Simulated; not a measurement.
# Si4Re4La2, PBE: a self-consistent calculation at fixed positions

Program: an electronic-structure code (development build), plane waves with its own PAW datasets. The cell matches entry 1530561 of the Crystallography Open Database, at 1.020 times its volume per atom.

## Input

Lengths are in Å, energies in eV and positions fractional. Keys for the starting density, mixing and convergence are left out.

```yaml
crystal:
  lattice:
    - [0.0, 4.143178, 0.0]
    - [4.233772, 0.0, 0.0]
    - [2.116886, 2.071589, -10.513969]
  atoms:
    - { symbol: Si, position: [0.606, 0.356, 0.288] }
    - { symbol: Si, position: [0.394, 0.644, 0.712] }
    - { symbol: Re, position: [0.9629, 0.7129, 0.5742] }
    - { symbol: Re, position: [0.0371, 0.2871, 0.4258] }
    - { symbol: Re, position: [0.4619, 0.2119, 0.5762] }
    - { symbol: Re, position: [0.5381, 0.7881, 0.4238] }
    - { symbol: La, position: [0.165, 0.915, 0.17] }
    - { symbol: La, position: [0.835, 0.085, 0.83] }
    - { symbol: Si, position: [0.716, 0.466, 0.068] }
    - { symbol: Si, position: [0.284, 0.534, 0.932] }
kpoints:
  mp_grid: { grid: [5, 4, 2], shift: [0.0, 0.5, 0.5] }
magnetization:
  spin_polarized: false
scf:
  occupations: { method: fermi_dirac }
  lower_state_search: "off"
hamiltonian:
  pseudopotentials: { kind: paw }
  xc: pbe
basis:
  ecutwfc: 420
```

## Result

- Free energy: -58520.8929 eV per cell, -5852.0893 eV per atom (its zero depends on the PAW datasets)
- Energy extrapolated to zero smearing: -58520.8156 eV per cell
- Valence electrons: 98
- k-points at the start of the run: 20
- Spin: not polarised

Electrons near each atom are the smooth valence density's integral over a sphere (radii in Å: Si 1.40, Re 1.40, La 1.40). The spheres may overlap, only waves up to 11 Å⁻¹ are summed, and the values aren't ionic charges.

| Atom | Electrons |
|---|---|
| Si 1 | 3.86 |
| Si 2 | 3.86 |
| Re 3 | 13.90 |
| Re 4 | 13.90 |
| Re 5 | 13.90 |
| Re 6 | 13.90 |
| La 7 | 8.28 |
| La 8 | 8.28 |
| Si 9 | 3.48 |
| Si 10 | 3.48 |

Long-wave Fourier components of the smooth valence density, as its integral over the cell times exp(-iG·r), in electrons:

| h k l | d, Å | Re | Im |
|---|---|---|---|
| 0 0 1 | 10.514 | -36.2 | 0.00 |
| 0 0 2 | 5.257 | 19.0 | 0.00 |
| 0 1 0 | 4.151 | 4.32 | 0.00 |
| 0 1 1 | 4.151 | 4.32 | 0.00 |
| 1 0 0 | 4.065 | 2.19 | 0.00 |
| 1 0 1 | 4.065 | -2.19 | 0.00 |
| 0 1 2 | 3.624 | -0.24 | 0.00 |
| 0 1 -1 | 3.624 | -0.24 | 0.00 |
| 1 0 2 | 3.567 | -6.77 | 0.00 |
| 1 0 -1 | 3.567 | 6.77 | 0.00 |
| 0 0 3 | 3.505 | -13.0 | 0.00 |
| 0 1 3 | 2.984 | -7.41 | 0.00 |
| 0 1 -2 | 2.984 | -7.41 | 0.00 |
| 1 0 3 | 2.951 | -4.17 | 0.00 |

This state isn't known to be the ground state.
